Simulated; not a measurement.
# STe, r2SCAN: a self-consistent calculation at fixed positions

Program: an electronic-structure code (development build), plane waves with its own PAW datasets. The system is an isolated atom, molecule or cluster in a periodic box.

## Input

Lengths are in Å, energies in eV and positions fractional. Keys for the starting density, mixing and convergence are left out.

```yaml
crystal:
  lattice:
    - [11.082249, 0.0, 0.0]
    - [0.0, 11.082249, 0.0]
    - [0.0, 0.0, 11.082249]
  atoms:
    - { symbol: S, position: [0.5, 0.5, 0.391853263], spin: 0.5 }
    - { symbol: Te, position: [0.5, 0.5, 0.608146737], spin: 0.5 }
kpoints:
  mp_grid: { grid: [1, 1, 1], shift: [0.0, 0.0, 0.0] }
magnetization:
  spin_polarized: true
scf:
  occupations: { method: fermi_dirac }
hamiltonian:
  pseudopotentials: { kind: paw }
  xc: r2scan
basis:
  ecutwfc: 500
total_charge: -1
```

## Result

- Free energy: -7902.2686 eV per cell, -3951.1343 eV per atom (its zero depends on the PAW datasets)
- Energy extrapolated to zero smearing: -7902.1982 eV per cell
- Valence electrons: 23
- k-points at the start of the run: 1
- Spin: collinear
- Total spin moment of the cell: about 1.0 μB

Electrons near each atom are the smooth valence density's integral over a sphere (radii in Å: S 1.32, Te 1.40). The spheres may overlap, only waves up to 11 Å⁻¹ are summed, and the values aren't ionic charges. The spin moments are the program's own, from other spheres that don't overlap.

| Atom | Electrons | Spin moment, μB |
|---|---|---|
| S 1 | 5.15 | 0.28 |
| Te 2 | 14.05 | 0.16 |

Long-wave Fourier components of the smooth valence density, as its integral over the cell times exp(-iG·r), in electrons:

| h k l | d, Å | Re | Im |
|---|---|---|---|
| 0 0 1 | 11.082 | -16.8 | 6.03 |
| 0 1 0 | 11.082 | -21.6 | 0.00 |
| 1 0 0 | 11.082 | -21.6 | 0.00 |
| 0 1 1 | 7.836 | 15.9 | -5.78 |
| 0 1 -1 | 7.836 | 15.9 | 5.78 |
| 1 0 1 | 7.836 | 15.9 | -5.78 |
| 1 0 -1 | 7.836 | 15.9 | 5.78 |
| 1 1 0 | 7.836 | 20.4 | 0.00 |
| 1 -1 0 | 7.836 | 20.4 | 0.00 |
| 1 1 1 | 6.398 | -15.0 | 5.56 |
| 1 1 -1 | 6.398 | -15.0 | -5.56 |
| 1 -1 1 | 6.398 | -15.0 | 5.56 |
| 1 -1 -1 | 6.398 | -15.0 | -5.56 |
| 0 0 2 | 5.541 | 3.68 | -8.43 |

This state isn't known to be the ground state.
